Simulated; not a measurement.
# NiF6Pt, PBE: a self-consistent calculation at fixed positions

Program: an electronic-structure code (development build), plane waves with its own PAW datasets. The cell matches entry 1536617 of the Crystallography Open Database, at 1.047 times its volume per atom.

## Input

Lengths are in Å, energies in eV and positions fractional. Keys for the starting density, mixing and convergence are left out.

```yaml
crystal:
  lattice:
    - [5.006254, 0.0, 0.0]
    - [-2.503127, 4.335548, 0.0]
    - [-2.503127, 1.445183, 4.630531]
  atoms:
    - { symbol: Ni, position: [0.5, 0.5, 0.5] }
    - { symbol: F, position: [0.242, 0.118, 0.751] }
    - { symbol: F, position: [0.882, 0.373, 0.751] }
    - { symbol: F, position: [0.627, 0.758, 0.751] }
    - { symbol: F, position: [0.758, 0.882, 0.249] }
    - { symbol: F, position: [0.118, 0.627, 0.249] }
    - { symbol: F, position: [0.373, 0.242, 0.249] }
    - { symbol: Pt, position: [0.0, 0.0, 0.0] }
kpoints:
  mp_grid: { grid: [4, 4, 4], shift: [0.0, 0.0, 0.5] }
magnetization:
  spin_polarized: false
scf:
  occupations: { method: fermi_dirac }
  lower_state_search: "off"
hamiltonian:
  pseudopotentials: { kind: paw }
  xc: pbe
basis:
  ecutwfc: 420
```

## Result

- Free energy: -23207.2641 eV per cell, -2900.9080 eV per atom (its zero depends on the PAW datasets)
- Energy extrapolated to zero smearing: -23207.1345 eV per cell
- Valence electrons: 78
- k-points at the start of the run: 12
- Spin: not polarised

Electrons near each atom are the smooth valence density's integral over a sphere (radii in Å: Ni 1.38, F 0.96, Pt 1.40). The spheres may overlap, only waves up to 11 Å⁻¹ are summed, and the values aren't ionic charges.

| Atom | Electrons |
|---|---|
| Ni 1 | 17.67 |
| F 2 | 6.73 |
| F 3 | 6.73 |
| F 4 | 6.73 |
| F 5 | 6.73 |
| F 6 | 6.73 |
| F 7 | 6.73 |
| Pt 8 | 17.67 |

Long-wave Fourier components of the smooth valence density, as its integral over the cell times exp(-iG·r), in electrons:

| h k l | d, Å | Re | Im |
|---|---|---|---|
| 0 0 1 | 4.630 | -1.33 | 0.00 |
| 0 1 0 | 4.139 | -0.76 | 0.00 |
| 1 0 0 | 4.139 | -0.76 | 0.00 |
| 1 -1 -1 | 4.139 | -0.76 | 0.00 |
| 1 0 -1 | 3.678 | 31.4 | 0.00 |
| 0 1 1 | 3.678 | 31.4 | 0.00 |
| 1 -1 0 | 3.678 | 31.4 | 0.00 |
| 0 1 -1 | 2.711 | 18.3 | 0.00 |
| 1 0 1 | 2.711 | 18.3 | 0.00 |
| 1 -1 -2 | 2.711 | 18.3 | 0.00 |
| 1 1 0 | 2.503 | 7.33 | 0.00 |
| 1 -2 -1 | 2.503 | 7.33 | 0.00 |
| 2 -1 -1 | 2.503 | 7.33 | 0.00 |
| 0 1 2 | 2.339 | -4.40 | 0.00 |

This state isn't known to be the ground state.
